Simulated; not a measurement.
# S8Au2Lu4, RPBE: a self-consistent calculation at fixed positions

Program: an electronic-structure code (development build), plane waves with its own PAW datasets. The cell is a known structure type with other elements put in, at an estimated volume, with no exact symmetry. It was generated, and needn't be a real material.

## Input

Lengths are in Å, energies in eV and positions fractional. Keys for the starting density, mixing and convergence are left out.

```yaml
crystal:
  lattice:
    - [-5.57249021, -0.07040942, 4.36756393]
    - [5.47071764, 0.01586581, 4.23732726]
    - [0.00199626, 6.77273173, 4.25966155]
  atoms:
    - { symbol: S, position: [0.958912, 0.528028, 0.76825] }
    - { symbol: S, position: [0.288753, 0.742238, 0.220901] }
    - { symbol: S, position: [0.251916, 0.207781, 0.257491] }
    - { symbol: S, position: [0.480354, 0.525979, 0.753289] }
    - { symbol: Au, position: [0.014236, 0.029636, 0.985769] }
    - { symbol: Au, position: [0.721642, 0.236934, 0.479026] }
    - { symbol: Lu, position: [0.948721, 0.852387, 0.482684] }
    - { symbol: Lu, position: [0.272026, 0.381383, 0.55709] }
    - { symbol: Lu, position: [0.579337, 0.164768, 0.94353] }
    - { symbol: Lu, position: [0.160017, 0.563907, 0.027842] }
    - { symbol: S, position: [0.76346, 0.067132, 0.234899] }
    - { symbol: S, position: [0.351642, 0.031479, 0.813189] }
    - { symbol: S, position: [0.872458, 0.016774, 0.691392] }
    - { symbol: S, position: [0.737712, 0.570646, 0.301245] }
kpoints:
  mp_grid: { grid: [3, 3, 3], shift: [0.0, 0.5, 0.0] }
magnetization:
  spin_polarized: false
scf:
  occupations: { method: fermi_dirac }
  lower_state_search: "off"
hamiltonian:
  pseudopotentials: { kind: paw }
  xc: rpbe
basis:
  ecutwfc: 420
```

## Result

- Free energy: -92565.2857 eV per cell, -6611.8061 eV per atom (its zero depends on the PAW datasets)
- Energy extrapolated to zero smearing: -92565.1568 eV per cell
- Valence electrons: 186
- k-points at the start of the run: 14
- Spin: not polarised

Electrons near each atom are the smooth valence density's integral over a sphere (radii in Å: S 1.32, Au 1.40, Lu 1.40). The spheres may overlap, only waves up to 11 Å⁻¹ are summed, and the values aren't ionic charges.

| Atom | Electrons |
|---|---|
| S 1 | 5.37 |
| S 2 | 5.39 |
| S 3 | 5.40 |
| S 4 | 5.34 |
| Au 5 | 17.91 |
| Au 6 | 17.91 |
| Lu 7 | 23.03 |
| Lu 8 | 22.66 |
| Lu 9 | 22.88 |
| Lu 10 | 22.74 |
| S 11 | 5.33 |
| S 12 | 5.60 |
| S 13 | 5.47 |
| S 14 | 5.38 |

Long-wave Fourier components of the smooth valence density, as its integral over the cell times exp(-iG·r), in electrons:

| h k l | d, Å | Re | Im |
|---|---|---|---|
| 0 0 1 | 6.799 | 0.31 | 8.33 |
| 1 0 0 | 6.176 | 23.2 | -7.96 |
| 1 0 1 | 6.080 | -3.99 | -25.9 |
| 0 1 0 | 6.018 | 6.61 | -26.8 |
| 0 1 1 | 6.016 | 21.8 | 0.09 |
| 1 -1 0 | 5.520 | 0.19 | 1.83 |
| 1 -1 -1 | 4.318 | -39.1 | -1.25 |
| 1 1 1 | 4.301 | -8.40 | -9.90 |
| 1 -1 1 | 4.254 | -37.0 | 6.93 |
| 1 0 -1 | 3.817 | -9.53 | -5.80 |
| 0 1 -1 | 3.756 | -4.87 | 0.27 |
| 0 1 2 | 3.755 | 12.7 | 7.51 |
| 1 0 2 | 3.749 | -2.99 | -13.9 |
| 1 1 0 | 3.655 | 18.0 | 68.4 |

This state isn't known to be the ground state.
